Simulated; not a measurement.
# Se2C6Pb2, a composed functional: a self-consistent calculation at fixed positions

Program: an electronic-structure code (development build), plane waves with its own PAW datasets. The cell is a known structure type with other elements put in, at an estimated volume. It was generated, and needn't be a real material.

## Input

Lengths are in Å, energies in eV and positions fractional. Keys for the starting density, mixing and convergence are left out.

```yaml
crystal:
  lattice:
    - [4.500904, 0.0, 0.0]
    - [0.0, 5.462982, 0.0]
    - [-1.851748, 0.0, 6.291704]
  atoms:
    - { symbol: Se, position: [0.0859, 0.75, 0.1622] }
    - { symbol: Se, position: [0.9141, 0.25, 0.8378] }
    - { symbol: C, position: [0.7068, 0.75, 0.1267] }
    - { symbol: C, position: [0.2932, 0.25, 0.8733] }
    - { symbol: Pb, position: [0.6389, 0.25, 0.3018] }
    - { symbol: Pb, position: [0.3611, 0.75, 0.6982] }
    - { symbol: C, position: [0.1991, 0.5144, 0.3322] }
    - { symbol: C, position: [0.8009, 0.0144, 0.6678] }
    - { symbol: C, position: [0.8009, 0.4856, 0.6678] }
    - { symbol: C, position: [0.1991, 0.9856, 0.3322] }
kpoints:
  mp_grid: { grid: [4, 4, 3], shift: [0.5, 0.0, 0.0] }
magnetization:
  spin_polarized: false
scf:
  occupations: { method: cold, width: 0.1211 }
  lower_state_search: "off"
hamiltonian:
  pseudopotentials: { kind: paw }
  xc: { exchange: pbe, correlation: lda }
basis:
  ecutwfc: 420
```

## Result

- Free energy: -36528.0461 eV per cell, -3652.8046 eV per atom (its zero depends on the PAW datasets)
- Energy extrapolated to zero smearing: -36528.0447 eV per cell
- Valence electrons: 84
- k-points at the start of the run: 18
- Spin: not polarised

Electrons near each atom are the smooth valence density's integral over a sphere (radii in Å: Se 1.40, C 1.06, Pb 1.40). The spheres may overlap, only waves up to 11 Å⁻¹ are summed, and the values aren't ionic charges.

| Atom | Electrons |
|---|---|
| Se 1 | 16.81 |
| Se 2 | 16.81 |
| C 3 | 3.82 |
| C 4 | 3.82 |
| Pb 5 | 11.92 |
| Pb 6 | 11.92 |
| C 7 | 3.83 |
| C 8 | 3.83 |
| C 9 | 3.83 |
| C 10 | 3.83 |

Long-wave Fourier components of the smooth valence density, as its integral over the cell times exp(-iG·r), in electrons:

| h k l | d, Å | Re | Im |
|---|---|---|---|
| 0 0 1 | 6.292 | 5.35 | 0.00 |
| 1 0 0 | 4.318 | 11.4 | 0.00 |
| 1 0 -1 | 4.148 | 15.1 | 0.00 |
| 0 1 1 | 4.125 | 8.42 | 0.00 |
| 0 1 -1 | 4.125 | -8.42 | 0.00 |
| 1 1 0 | 3.388 | 20.4 | 0.00 |
| 1 -1 0 | 3.388 | -20.4 | 0.00 |
| 1 1 -1 | 3.304 | -27.5 | 0.00 |
| 1 -1 -1 | 3.304 | 27.5 | 0.00 |
| 1 0 1 | 3.167 | 7.43 | 0.00 |
| 0 0 2 | 3.146 | -27.5 | 0.00 |
| 1 0 -2 | 2.973 | 2.41 | 0.00 |
| 1 1 1 | 2.740 | 21.5 | 0.00 |
| 1 -1 1 | 2.740 | -21.5 | 0.00 |

This state isn't known to be the ground state.
